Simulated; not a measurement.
# Pr2Au3Zn6, PBE: a self-consistent calculation at fixed positions

Program: an electronic-structure code (development build), plane waves with its own PAW datasets. The cell is a known structure type with other elements put in, at an estimated volume. It was generated, and needn't be a real material.

## Input

Lengths are in Å, energies in eV and positions fractional. Keys for the starting density, mixing and convergence are left out.

```yaml
crystal:
  lattice:
    - [7.626225, 0.0, 0.0]
    - [-3.813112, 6.604506, 0.0]
    - [0.0, 0.0, 4.083368]
  atoms:
    - { symbol: Pr, position: [0.3333, 0.6667, 0.0] }
    - { symbol: Pr, position: [0.6667, 0.3333, 0.0] }
    - { symbol: Au, position: [0.381, 0.0, 0.5] }
    - { symbol: Au, position: [0.619, 0.619, 0.5] }
    - { symbol: Au, position: [0.0, 0.381, 0.5] }
    - { symbol: Zn, position: [0.7096, 0.0, 0.5] }
    - { symbol: Zn, position: [0.2904, 0.2904, 0.5] }
    - { symbol: Zn, position: [0.0, 0.7096, 0.5] }
    - { symbol: Zn, position: [0.1888, 0.0, 0.0] }
    - { symbol: Zn, position: [0.8112, 0.8112, 0.0] }
    - { symbol: Zn, position: [0.0, 0.1888, 0.0] }
kpoints:
  mp_grid: { grid: [3, 3, 5], shift: [0.0, 0.0, 0.0] }
magnetization:
  spin_polarized: false
scf:
  occupations: { method: fermi_dirac }
  lower_state_search: "off"
hamiltonian:
  pseudopotentials: { kind: paw }
  xc: pbe
basis:
  ecutwfc: 420
```

## Result

- Free energy: -73234.3238 eV per cell, -6657.6658 eV per atom (its zero depends on the PAW datasets)
- Energy extrapolated to zero smearing: -73233.8203 eV per cell
- Valence electrons: 155
- k-points at the start of the run: 12
- Spin: not polarised

Electrons near each atom are the smooth valence density's integral over a sphere (radii in Å: Pr 1.40, Au 1.40, Zn 1.40). The spheres may overlap, only waves up to 11 Å⁻¹ are summed, and the values aren't ionic charges.

| Atom | Electrons |
|---|---|
| Pr 1 | 10.37 |
| Pr 2 | 10.37 |
| Au 3 | 18.12 |
| Au 4 | 18.12 |
| Au 5 | 18.12 |
| Zn 6 | 11.36 |
| Zn 7 | 11.36 |
| Zn 8 | 11.36 |
| Zn 9 | 11.54 |
| Zn 10 | 11.54 |
| Zn 11 | 11.54 |

Long-wave Fourier components of the smooth valence density, as its integral over the cell times exp(-iG·r), in electrons:

| h k l | d, Å | Re | Im |
|---|---|---|---|
| 1 0 0 | 6.604 | 6.15 | 0.00 |
| 0 1 0 | 6.604 | 6.15 | 0.00 |
| 1 -1 0 | 6.604 | 6.14 | 0.00 |
| 0 0 1 | 4.083 | -27.6 | 0.00 |
| 1 1 0 | 3.813 | -17.3 | -20.9 |
| 1 -2 0 | 3.813 | -17.3 | -20.9 |
| 2 -1 0 | 3.813 | -17.3 | 20.9 |
| 0 1 1 | 3.473 | 10.8 | 0.00 |
| 0 1 -1 | 3.473 | 10.8 | 0.00 |
| 1 0 1 | 3.473 | 10.8 | 0.00 |
| 1 0 -1 | 3.473 | 10.8 | 0.00 |
| 1 -1 1 | 3.473 | 10.8 | 0.00 |
| 1 -1 -1 | 3.473 | 10.8 | 0.00 |
| 2 0 0 | 3.302 | -2.17 | 0.00 |

This state isn't known to be the ground state.
